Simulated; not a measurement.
# Te2As2Na2, a composed functional: a self-consistent calculation at fixed positions

Program: an electronic-structure code (development build), plane waves with its own PAW datasets. The cell is a known structure type with other elements put in, at an estimated volume. It was generated, and needn't be a real material.

## Input

Lengths are in Å, energies in eV and positions fractional. Keys for the starting density, mixing and convergence are left out.

```yaml
crystal:
  lattice:
    - [4.573127, 0.0, 0.0]
    - [-2.286564, 3.960446, 0.0]
    - [0.0, 0.0, 8.494381]
  atoms:
    - { symbol: Te, position: [0.3333, 0.6667, 0.75] }
    - { symbol: Te, position: [0.6666, 0.3333, 0.25] }
    - { symbol: As, position: [0.3333, 0.6667, 0.25] }
    - { symbol: As, position: [0.6666, 0.3333, 0.75] }
    - { symbol: Na, position: [0.0, 0.0, 0.0] }
    - { symbol: Na, position: [0.0, 0.0, 0.5] }
kpoints:
  mp_grid: { grid: [3, 3, 1], shift: [0, 0, 0] }
magnetization:
  spin_polarized: false
scf:
  occupations: { method: fermi_dirac, width: 0.0806 }
hamiltonian:
  pseudopotentials: { kind: paw }
  xc:
    exchange: pbe
    correlation: pbe
    exx: { coeff: 0.148, omega: 0.279 }
basis:
  ecutwfc: 420
```

## Result

The hybrid ran on the mesh above. Its free energy and density were then corrected to a 5×5×2 mesh, by adding the change that a PBE run showed between the two meshes.

- Free energy: -26651.4695 eV per cell, -4441.9116 eV per atom (its zero depends on the PAW datasets)
- Valence electrons: 80
- k-points at the start of the run: 4
- Spin: not polarised

Electrons near each atom are the smooth valence density's integral over a sphere (radii in Å: Te 1.40, As 1.40, Na 1.40). The spheres may overlap, only waves up to 11 Å⁻¹ are summed, and the values aren't ionic charges.

| Atom | Electrons |
|---|---|
| Te 1 | 14.20 |
| Te 2 | 14.20 |
| As 3 | 14.03 |
| As 4 | 14.03 |
| Na 5 | 8.21 |
| Na 6 | 8.21 |

Long-wave Fourier components of the smooth valence density, as its integral over the cell times exp(-iG·r), in electrons:

| h k l | d, Å | Re | Im |
|---|---|---|---|
| 0 0 2 | 4.247 | -32.7 | 0.00 |
| 0 1 0 | 3.960 | -8.67 | 0.00 |
| 1 0 0 | 3.960 | -8.68 | -0.01 |
| 1 -1 0 | 3.960 | -8.68 | -0.01 |
| 0 1 1 | 3.590 | 0.68 | 0.00 |
| 0 1 -1 | 3.590 | -0.68 | 0.00 |
| 1 0 1 | 3.590 | -0.67 | 0.00 |
| 1 0 -1 | 3.590 | 0.67 | 0.00 |
| 1 -1 1 | 3.590 | 0.67 | 0.00 |
| 1 -1 -1 | 3.590 | -0.67 | 0.00 |
| 0 1 2 | 2.897 | 31.8 | 0.00 |
| 0 1 -2 | 2.897 | 31.8 | 0.00 |
| 1 0 2 | 2.897 | 31.9 | 0.01 |
| 1 0 -2 | 2.897 | 31.9 | 0.01 |

This state isn't known to be the ground state.
